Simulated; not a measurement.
# SrF6Cr, PBE: a self-consistent calculation at fixed positions

Program: an electronic-structure code (development build), plane waves with its own PAW datasets. The cell is strained, with displaced atoms. It was generated, and needn't be a real material.

## Input

Lengths are in Å, energies in eV and positions fractional. Keys for the starting density, mixing and convergence are left out.

```yaml
crystal:
  lattice:
    - [3.697193, 2.065063, 2.191342]
    - [-3.828205, 2.117481, 2.34788]
    - [-0.02011, -4.172769, 2.260843]
  atoms:
    - { symbol: Sr, position: [0.508645, 0.523089, 0.522241] }
    - { symbol: F, position: [0.261695, 0.879223, 0.258169] }
    - { symbol: F, position: [0.26145, 0.254009, 0.898232] }
    - { symbol: F, position: [0.878804, 0.264862, 0.27034] }
    - { symbol: F, position: [0.738626, 0.121623, 0.738916] }
    - { symbol: F, position: [0.113528, 0.722898, 0.736474] }
    - { symbol: F, position: [0.762123, 0.760382, 0.115614] }
    - { symbol: Cr, position: [0.014659, 0.998132, 0.976098] }
kpoints:
  mp_grid: { grid: [4, 4, 4], shift: [0.5, 0.0, 0.0] }
magnetization:
  spin_polarized: false
scf:
  occupations: { method: fermi_dirac }
  lower_state_search: "off"
hamiltonian:
  pseudopotentials: { kind: paw }
  xc: pbe
basis:
  ecutwfc: 420
```

## Result

- Free energy: -11777.6361 eV per cell, -1472.2045 eV per atom (its zero depends on the PAW datasets)
- Energy extrapolated to zero smearing: -11777.4661 eV per cell
- Valence electrons: 66
- k-points at the start of the run: 32
- Spin: not polarised

Electrons near each atom are the smooth valence density's integral over a sphere (radii in Å: Sr 1.40, F 0.96, Cr 1.40). The spheres may overlap, only waves up to 11 Å⁻¹ are summed, and the values aren't ionic charges.

| Atom | Electrons |
|---|---|
| Sr 1 | 7.89 |
| F 2 | 6.70 |
| F 3 | 6.77 |
| F 4 | 6.66 |
| F 5 | 6.70 |
| F 6 | 6.71 |
| F 7 | 6.72 |
| Cr 8 | 15.38 |

Long-wave Fourier components of the smooth valence density, as its integral over the cell times exp(-iG·r), in electrons:

| h k l | d, Å | Re | Im |
|---|---|---|---|
| 0 1 0 | 4.785 | 12.5 | 1.02 |
| 0 0 1 | 4.600 | 12.2 | 2.08 |
| 1 0 0 | 4.582 | 13.1 | -0.35 |
| 1 -1 0 | 3.760 | 9.71 | -0.74 |
| 0 1 -1 | 3.673 | 11.6 | -0.56 |
| 1 0 -1 | 3.629 | 10.9 | -2.19 |
| 0 1 1 | 3.047 | 17.0 | -0.58 |
| 1 1 0 | 2.990 | 15.9 | -0.03 |
| 1 0 1 | 2.964 | 15.9 | -1.23 |
| 1 -1 -1 | 2.938 | 14.2 | -3.36 |
| 1 -1 1 | 2.885 | 13.9 | -0.28 |
| 1 1 -1 | 2.847 | 11.7 | -0.55 |
| 0 2 0 | 2.393 | -6.96 | -0.64 |
| 1 -2 0 | 2.349 | -9.53 | -1.44 |

This state isn't known to be the ground state.
